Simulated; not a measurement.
# O6W2, revPBE with spin-orbit coupling: a self-consistent calculation at fixed positions

Program: an electronic-structure code (development build), plane waves with its own PAW datasets. The cell matches entry 1521534 of the Crystallography Open Database, at 1.040 times its volume per atom.

## Input

Lengths are in Å, energies in eV and positions fractional. Keys for the starting density, mixing and convergence are left out.

```yaml
crystal:
  lattice:
    - [5.63203896, 0.0, 0.0]
    - [0.0, 5.63203896, 0.0]
    - [0.0, 0.0, 3.79488771]
  atoms:
    - { symbol: O, position: [0.25, 0.25, 0.478] }
    - { symbol: O, position: [0.75, 0.75, 0.522] }
    - { symbol: W, position: [0.25, 0.25, 0.9271], spin: 1, spin_axis: [0.0, 0.0, 1.0] }
    - { symbol: W, position: [0.75, 0.75, 0.0729], spin: 1, spin_axis: [0.0, 0.0, 1.0] }
    - { symbol: O, position: [0.0, 0.0, 0.0] }
    - { symbol: O, position: [0.5, 0.0, 0.0] }
    - { symbol: O, position: [0.5, 0.5, 0.0] }
    - { symbol: O, position: [0.0, 0.5, 0.0] }
kpoints:
  mp_grid: { grid: [3, 3, 5], shift: [0.0, 0.0, 0.5] }
magnetization:
  noncollinear: true
  spin_orbit: true
scf:
  occupations: { method: fermi_dirac, width: 0.0734 }
hamiltonian:
  pseudopotentials: { kind: paw_fr }
  xc: revpbe
basis:
  ecutwfc: 420
```

## Result

- Free energy: -24250.5408 eV per cell, -3031.3176 eV per atom (its zero depends on the PAW datasets)
- Energy extrapolated to zero smearing: -24250.5359 eV per cell
- Valence electrons: 64
- k-points at the start of the run: 9
- Spin: spinor wavefunctions, with every site's spin moment under 0.01 μB

Electrons near each atom are the smooth valence density's integral over a sphere (radii in Å: O 0.95, W 1.40). The spheres may overlap, only waves up to 11 Å⁻¹ are summed, and the values aren't ionic charges.

| Atom | Electrons |
|---|---|
| O 1 | 5.88 |
| O 2 | 5.88 |
| W 3 | 13.20 |
| W 4 | 13.20 |
| O 5 | 5.68 |
| O 6 | 5.68 |
| O 7 | 5.68 |
| O 8 | 5.68 |

Long-wave Fourier components of the smooth valence density, as its integral over the cell times exp(-iG·r), in electrons:

| h k l | d, Å | Re | Im |
|---|---|---|---|
| 1 1 0 | 3.982 | -28.2 | 0.00 |
| 1 -1 0 | 3.982 | 28.2 | 0.00 |
| 0 0 1 | 3.795 | 25.9 | 0.00 |
| 0 1 1 | 3.147 | 5.39 | 0.00 |
| 0 1 -1 | 3.147 | -5.39 | 0.00 |
| 1 0 1 | 3.147 | 5.39 | 0.00 |
| 1 0 -1 | 3.147 | -5.39 | 0.00 |
| 0 2 0 | 2.816 | -4.57 | 0.00 |
| 2 0 0 | 2.816 | -4.57 | 0.00 |
| 1 1 1 | 2.747 | -3.09 | 0.00 |
| 1 1 -1 | 2.747 | -3.09 | 0.00 |
| 1 -1 1 | 2.747 | 3.09 | 0.00 |
| 1 -1 -1 | 2.747 | 3.09 | 0.00 |
| 0 2 1 | 2.261 | 12.2 | 0.00 |

This state isn't known to be the ground state.
